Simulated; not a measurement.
# S4Na2Cr2, PBE +U: a self-consistent calculation at fixed positions

Program: an electronic-structure code (development build), plane waves with its own PAW datasets. The cell matches entry 1539842 of the Crystallography Open Database, at 1.007 times its volume per atom.

## Input

Lengths are in Å, energies in eV and positions fractional. Keys for the starting density, mixing and convergence are left out.

```yaml
crystal:
  lattice:
    - [1.75930292, 1.01573429, 6.53932395]
    - [-1.75930292, 1.01573429, 6.53932395]
    - [0.0, -4.06293718, 13.07864791]
  symmetry: { detect: false, time_reversal: true }
  atoms:
    - { symbol: S, position: [0.264, 0.264, 0.132] }
    - { symbol: S, position: [0.264, 0.264, 0.632] }
    - { symbol: S, position: [0.736, 0.736, 0.368] }
    - { symbol: S, position: [0.736, 0.736, 0.868] }
    - { symbol: Na, position: [0.5, 0.5, 0.25] }
    - { symbol: Na, position: [0.5, 0.5, 0.75] }
    - { symbol: Cr, position: [0.0, 0.0, 0.0], spin: 3.0 }
    - { symbol: Cr, position: [0.0, 0.0, 0.5], spin: 3.0 }
kpoints:
  mp_grid: { grid: [6, 6, 3], shift: [0.5, 0.5, 0.5] }
magnetization:
  spin_polarized: true
scf:
  occupations: { method: methfessel_paxton, width: 0.0185 }
  lower_state_search: standard
hamiltonian:
  pseudopotentials: { kind: paw }
  xc: pbe
  hubbard:
    projectors: all-electron-ortho-atomic
    sites: [{ species: Cr, l: d, u_eff: 1.8 }]
    double_counting: amf
basis:
  ecutwfc: 420
```

## Result

- Free energy: -13344.9246 eV per cell, -1668.1156 eV per atom (its zero depends on the PAW datasets)
- Energy extrapolated to zero smearing: -13344.9246 eV per cell
- Valence electrons: 70
- k-points at the start of the run: 54
- Spin: collinear
- Total spin moment of the cell: about 0.0 μB

Electrons near each atom are the smooth valence density's integral over a sphere (radii in Å: S 1.32, Na 1.40, Cr 1.40). The spheres may overlap, only waves up to 11 Å⁻¹ are summed, and the values aren't ionic charges. The spin moments are the program's own, from other spheres that don't overlap.

| Atom | Electrons | Spin moment, μB |
|---|---|---|
| S 1 | 5.44 | 0.01 |
| S 2 | 5.44 | -0.01 |
| S 3 | 5.44 | -0.01 |
| S 4 | 5.44 | 0.01 |
| Na 5 | 8.36 | 0.00 |
| Na 6 | 8.36 | 0.00 |
| Cr 7 | 13.29 | 2.48 |
| Cr 8 | 13.29 | -2.48 |

Long-wave Fourier components of the smooth valence density, as its integral over the cell times exp(-iG·r), in electrons:

| h k l | d, Å | Re | Im |
|---|---|---|---|
| 1 1 2 | 6.539 | 14.1 | 0.00 |
| 2 2 4 | 3.270 | 22.8 | 0.00 |
| 0 0 2 | 3.011 | 4.46 | 0.00 |
| 1 0 0 | 3.011 | 4.44 | 0.00 |
| 0 1 0 | 3.011 | 4.44 | 0.00 |
| 1 1 0 | 2.910 | 21.5 | 0.00 |
| 0 1 2 | 2.910 | 21.5 | 0.00 |
| 1 0 2 | 2.910 | 21.5 | 0.00 |
| 1 1 4 | 2.588 | 36.6 | 0.00 |
| 2 1 2 | 2.588 | 36.6 | 0.00 |
| 1 2 2 | 2.588 | 36.6 | 0.00 |
| 2 2 2 | 2.407 | 1.09 | 0.00 |
| 1 2 4 | 2.407 | 1.06 | 0.00 |
| 2 1 4 | 2.407 | 1.06 | 0.00 |

This state isn't known to be the ground state.
